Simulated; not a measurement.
# Nd2O2, PBE +U: a self-consistent calculation at fixed positions

Program: an electronic-structure code (development build), plane waves with its own PAW datasets. The cell is a known structure type with other elements put in, at an estimated volume. It was generated, and needn't be a real material.

## Input

Lengths are in Å, energies in eV and positions fractional. Keys for the starting density, mixing and convergence are left out.

```yaml
crystal:
  lattice:
    - [5.10224515, 2.55112257, 2.55112257]
    - [2.55112257, 5.10224515, 2.55112257]
    - [2.55112257, 2.55112257, 5.10224515]
  atoms:
    - { symbol: Nd, position: [0.0, 0.0, 0.0], spin: 4.0 }
    - { symbol: Nd, position: [0.5, 0.5, 0.5], spin: 4.0 }
    - { symbol: O, position: [0.25, 0.25, 0.25] }
    - { symbol: O, position: [0.75, 0.75, 0.75] }
kpoints:
  mp_grid: { grid: [6, 6, 6], shift: [0.0, 0.0, 0.0] }
magnetization:
  spin_polarized: true
scf:
  occupations: { method: fermi_dirac, width: 0.0251 }
hamiltonian:
  pseudopotentials: { kind: paw }
  xc: pbe
  hubbard:
    projectors: all-electron-ortho-atomic
    sites: [{ species: Nd, l: f, u_eff: 3.19 }]
basis:
  ecutwfc: 420
```

## Result

- Free energy: -15801.9149 eV per cell, -3950.4787 eV per atom (its zero depends on the PAW datasets)
- Energy extrapolated to zero smearing: -15801.9125 eV per cell
- Valence electrons: 40
- k-points at the start of the run: 112 (the crystal's symmetry wasn't imposed)
- Spin: collinear
- Total spin moment of the cell: about 6.6 μB

Electrons near each atom are the smooth valence density's integral over a sphere (radii in Å: Nd 1.40, O 0.95). The spheres may overlap, only waves up to 11 Å⁻¹ are summed, and the values aren't ionic charges. The spin moments are the program's own, from other spheres that don't overlap.

| Atom | Electrons | Spin moment, μB |
|---|---|---|
| Nd 1 | 11.61 | 3.07 |
| Nd 2 | 11.61 | 3.07 |
| O 3 | 5.63 | -0.04 |
| O 4 | 5.63 | -0.04 |

Long-wave Fourier components of the smooth valence density, as its integral over the cell times exp(-iG·r), in electrons:

| h k l | d, Å | Re | Im |
|---|---|---|---|
| 0 1 1 | 2.946 | 3.96 | 0.00 |
| 1 1 0 | 2.946 | 3.96 | 0.00 |
| 1 0 1 | 2.946 | 3.96 | 0.00 |
| 2 2 2 | 2.946 | 3.96 | 0.00 |
| 1 2 1 | 2.551 | 18.4 | 0.00 |
| 1 1 2 | 2.551 | 18.4 | 0.00 |
| 2 1 1 | 2.551 | 18.4 | 0.00 |
| 0 1 -1 | 1.804 | 9.74 | 0.00 |
| 1 -1 0 | 1.804 | 9.74 | 0.00 |
| 1 0 -1 | 1.804 | 9.74 | 0.00 |
| 2 3 3 | 1.804 | 9.74 | 0.00 |
| 3 3 2 | 1.804 | 9.74 | 0.00 |
| 3 2 3 | 1.804 | 9.74 | 0.00 |
| 0 2 0 | 1.538 | -1.33 | 0.00 |

This state isn't known to be the ground state. An open f shell has many self-consistent states, and a run often ends in a higher one.
